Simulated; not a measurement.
# CuI2Te3, PBE: a self-consistent calculation at fixed positions

Program: an electronic-structure code (development build), plane waves with its own PAW datasets. The cell is a slab in vacuum. It was generated, and needn't be a real material.

## Input

Lengths are in Å, energies in eV and positions fractional. Keys for the starting density, mixing and convergence are left out.

```yaml
crystal:
  lattice:
    - [4.700096, 0.0, 0.0]
    - [-0.005359, -10.885029, 0.0]
    - [0.0, 0.0, 20.02034074]
  atoms:
    - { symbol: Cu, position: [0.973054, 0.129433, 0.52176541] }
    - { symbol: I, position: [0.943451, 0.828029, 0.4754826] }
    - { symbol: I, position: [0.597278, 0.356319, 0.47809555] }
    - { symbol: Te, position: [0.572156, 0.029398, 0.44023997] }
    - { symbol: Te, position: [0.015898, 0.526773, 0.5754318] }
    - { symbol: Te, position: [0.43265, 0.615472, 0.4245682] }
kpoints:
  mp_grid: { grid: [4, 2, 1], shift: [0.5, 0.0, 0.0] }
magnetization:
  spin_polarized: false
scf:
  occupations: { method: gaussian, width: 0.1679 }
  lower_state_search: "off"
hamiltonian:
  pseudopotentials: { kind: paw }
  xc: pbe
efield:
  axis: 3
  dipole_correction: true
  amplitude: 0.039
basis:
  ecutwfc: 420
```

## Result

- Free energy: -42585.8232 eV per cell, -7097.6372 eV per atom (its zero depends on the PAW datasets)
- Energy extrapolated to zero smearing: -42585.7338 eV per cell
- Valence electrons: 101
- k-points at the start of the run: 4
- Spin: not polarised

Electrons near each atom are the smooth valence density's integral over a sphere (radii in Å: Cu 1.40, I 1.40, Te 1.40). The spheres may overlap, only waves up to 11 Å⁻¹ are summed, and the values aren't ionic charges.

| Atom | Electrons |
|---|---|
| Cu 1 | 17.95 |
| I 2 | 14.94 |
| I 3 | 14.93 |
| Te 4 | 13.91 |
| Te 5 | 13.83 |
| Te 6 | 13.83 |

Long-wave Fourier components of the smooth valence density, as its integral over the cell times exp(-iG·r), in electrons:

| h k l | d, Å | Re | Im |
|---|---|---|---|
| 0 0 1 | 20.020 | -94.5 | -8.10 |
| 0 1 0 | 10.885 | -1.21 | -2.00 |
| 0 0 2 | 10.010 | 77.1 | 14.6 |
| 0 1 1 | 9.563 | 3.94 | -1.97 |
| 0 1 -1 | 9.563 | -5.24 | 8.32 |
| 0 1 2 | 7.368 | -2.82 | 2.53 |
| 0 1 -2 | 7.368 | 13.7 | -15.0 |
| 0 0 3 | 6.673 | -53.8 | -18.3 |
| 0 1 3 | 5.689 | -0.73 | 0.14 |
| 0 1 -3 | 5.689 | -21.5 | 19.8 |
| 0 2 0 | 5.442 | 14.3 | -13.9 |
| 0 2 1 | 5.252 | -11.6 | 13.7 |
| 0 2 -1 | 5.252 | -12.1 | 9.81 |
| 0 0 4 | 5.005 | 30.2 | 19.0 |

This state isn't known to be the ground state.
